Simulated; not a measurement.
# BaB2O5Cu, r2SCAN: a self-consistent calculation at fixed positions

Program: an electronic-structure code (development build), plane waves with its own PAW datasets. The cell matches entry 1510883 of the Crystallography Open Database, at 1.015 times its volume per atom.

## Input

Lengths are in Å, energies in eV and positions fractional. Keys for the starting density, mixing and convergence are left out.

```yaml
crystal:
  lattice:
    - [3.258956, 4.605756, 0.0]
    - [3.258956, -4.605756, 0.0]
    - [0.426886, 0.0, -3.968257]
  atoms:
    - { symbol: Ba, position: [0.0, 0.0, 0.0] }
    - { symbol: B, position: [0.4879, 0.8705, 0.6] }
    - { symbol: B, position: [0.1295, 0.5121, 0.4] }
    - { symbol: O, position: [0.238, 0.762, 0.5] }
    - { symbol: O, position: [0.5411, 0.0853, 0.757] }
    - { symbol: O, position: [0.9147, 0.4589, 0.243] }
    - { symbol: O, position: [0.6666, 0.7608, 0.535] }
    - { symbol: O, position: [0.2392, 0.3334, 0.465] }
    - { symbol: Cu, position: [0.5898, 0.4102, 0.5] }
kpoints:
  mp_grid: { grid: [4, 4, 5], shift: [0.0, 0.0, 0.5] }
magnetization:
  spin_polarized: false
scf:
  occupations: { method: gaussian, width: 0.0174 }
  lower_state_search: "off"
hamiltonian:
  pseudopotentials: { kind: paw }
  xc: r2scan
basis:
  ecutwfc: 500
```

## Result

- Free energy: -15759.8938 eV per cell, -1751.0993 eV per atom (its zero depends on the PAW datasets)
- Energy extrapolated to zero smearing: -15759.8929 eV per cell
- Valence electrons: 65
- k-points at the start of the run: 27
- Spin: not polarised

Electrons near each atom are the smooth valence density's integral over a sphere (radii in Å: Ba 1.40, B 1.15, O 0.95, Cu 1.40). The spheres may overlap, only waves up to 11 Å⁻¹ are summed, and the values aren't ionic charges.

| Atom | Electrons |
|---|---|
| Ba 1 | 7.34 |
| B 2 | 5.27 |
| B 3 | 5.27 |
| O 4 | 6.00 |
| O 5 | 5.88 |
| O 6 | 5.88 |
| O 7 | 5.91 |
| O 8 | 5.91 |
| Cu 9 | 19.07 |

Long-wave Fourier components of the smooth valence density, as its integral over the cell times exp(-iG·r), in electrons:

| h k l | d, Å | Re | Im |
|---|---|---|---|
| 0 1 0 | 5.300 | -11.0 | -5.52 |
| 1 0 0 | 5.300 | -11.0 | 5.52 |
| 1 -1 0 | 4.606 | 3.52 | -10.3 |
| 0 0 1 | 3.968 | -28.3 | 0.00 |
| 1 0 1 | 3.319 | 17.5 | -12.3 |
| 0 1 1 | 3.319 | 17.5 | 12.3 |
| 1 1 0 | 3.240 | 6.73 | 0.00 |
| 0 1 -1 | 3.051 | 18.9 | -8.52 |
| 1 0 -1 | 3.051 | 18.9 | 8.52 |
| 1 -1 1 | 3.006 | -4.71 | 7.38 |
| 1 -1 -1 | 3.006 | -4.71 | 7.38 |
| 2 -1 0 | 2.775 | 4.48 | 13.8 |
| 1 -2 0 | 2.775 | 4.48 | 13.8 |
| 1 1 1 | 2.653 | -11.5 | 0.00 |

This state isn't known to be the ground state.
